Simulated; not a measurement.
# Pt4In2Sr4, r2SCAN: a self-consistent calculation at fixed positions

Program: an electronic-structure code (development build), plane waves with its own PAW datasets. The cell is a slab in vacuum. It was generated, and needn't be a real material.

## Input

Lengths are in Å, energies in eV and positions fractional. Keys for the starting density, mixing and convergence are left out.

```yaml
crystal:
  lattice:
    - [8.143749, 0.0, 0.0]
    - [1.118975, 5.721683, 0.0]
    - [0.0, 0.0, 14.640097]
  atoms:
    - { symbol: Pt, position: [0.015488, 0.501703, 0.215502] }
    - { symbol: Pt, position: [0.517982, 0.196231, 0.113995] }
    - { symbol: Pt, position: [0.043667, 0.998935, 0.227959] }
    - { symbol: Pt, position: [0.574985, 0.393847, 0.289453] }
    - { symbol: In, position: [0.78209, 0.372507, 0.168806] }
    - { symbol: In, position: [0.299482, 0.161247, 0.249208] }
    - { symbol: Sr, position: [0.707538, 0.87143, 0.288673] }
    - { symbol: Sr, position: [0.896092, 0.804113, 0.038121] }
    - { symbol: Sr, position: [0.406267, 0.618434, 0.158932] }
    - { symbol: Sr, position: [0.158924, 0.21794, 0.03467] }
kpoints:
  mp_grid: { grid: [3, 3, 1], shift: [0.0, 0.5, 0.0] }
magnetization:
  spin_polarized: false
scf:
  occupations: { method: fermi_dirac }
  lower_state_search: "off"
hamiltonian:
  pseudopotentials: { kind: paw }
  xc: r2scan
basis:
  ecutwfc: 500
```

## Result

- Free energy: -75591.3544 eV per cell, -7559.1354 eV per atom (its zero depends on the PAW datasets)
- Energy extrapolated to zero smearing: -75591.2594 eV per cell
- Valence electrons: 138
- k-points at the start of the run: 5
- Spin: not polarised

Electrons near each atom are the smooth valence density's integral over a sphere (radii in Å: Pt 1.40, In 1.40, Sr 1.40). The spheres may overlap, only waves up to 11 Å⁻¹ are summed, and the values aren't ionic charges.

| Atom | Electrons |
|---|---|
| Pt 1 | 17.13 |
| Pt 2 | 17.10 |
| Pt 3 | 16.99 |
| Pt 4 | 17.18 |
| In 5 | 12.03 |
| In 6 | 11.66 |
| Sr 7 | 8.05 |
| Sr 8 | 7.99 |
| Sr 9 | 8.35 |
| Sr 10 | 8.03 |

Long-wave Fourier components of the smooth valence density, as its integral over the cell times exp(-iG·r), in electrons:

| h k l | d, Å | Re | Im |
|---|---|---|---|
| 0 0 1 | 14.640 | 42.8 | -109 |
| 1 0 0 | 7.992 | 1.90 | 5.02 |
| 0 0 2 | 7.320 | -56.9 | -41.5 |
| 1 0 1 | 7.015 | 10.4 | -2.00 |
| 1 0 -1 | 7.015 | 0.61 | -2.26 |
| 0 1 0 | 5.722 | -5.50 | -31.0 |
| 1 0 2 | 5.398 | -5.09 | -5.63 |
| 1 0 -2 | 5.398 | -0.98 | 1.27 |
| 0 1 1 | 5.329 | -23.0 | -3.44 |
| 0 1 -1 | 5.329 | 26.4 | -19.0 |
| 1 1 0 | 5.143 | 0.54 | 8.18 |
| 0 0 3 | 4.880 | -15.2 | 29.7 |
| 1 1 1 | 4.852 | -3.38 | 1.19 |
| 1 1 -1 | 4.852 | -9.04 | 11.4 |

This state isn't known to be the ground state.
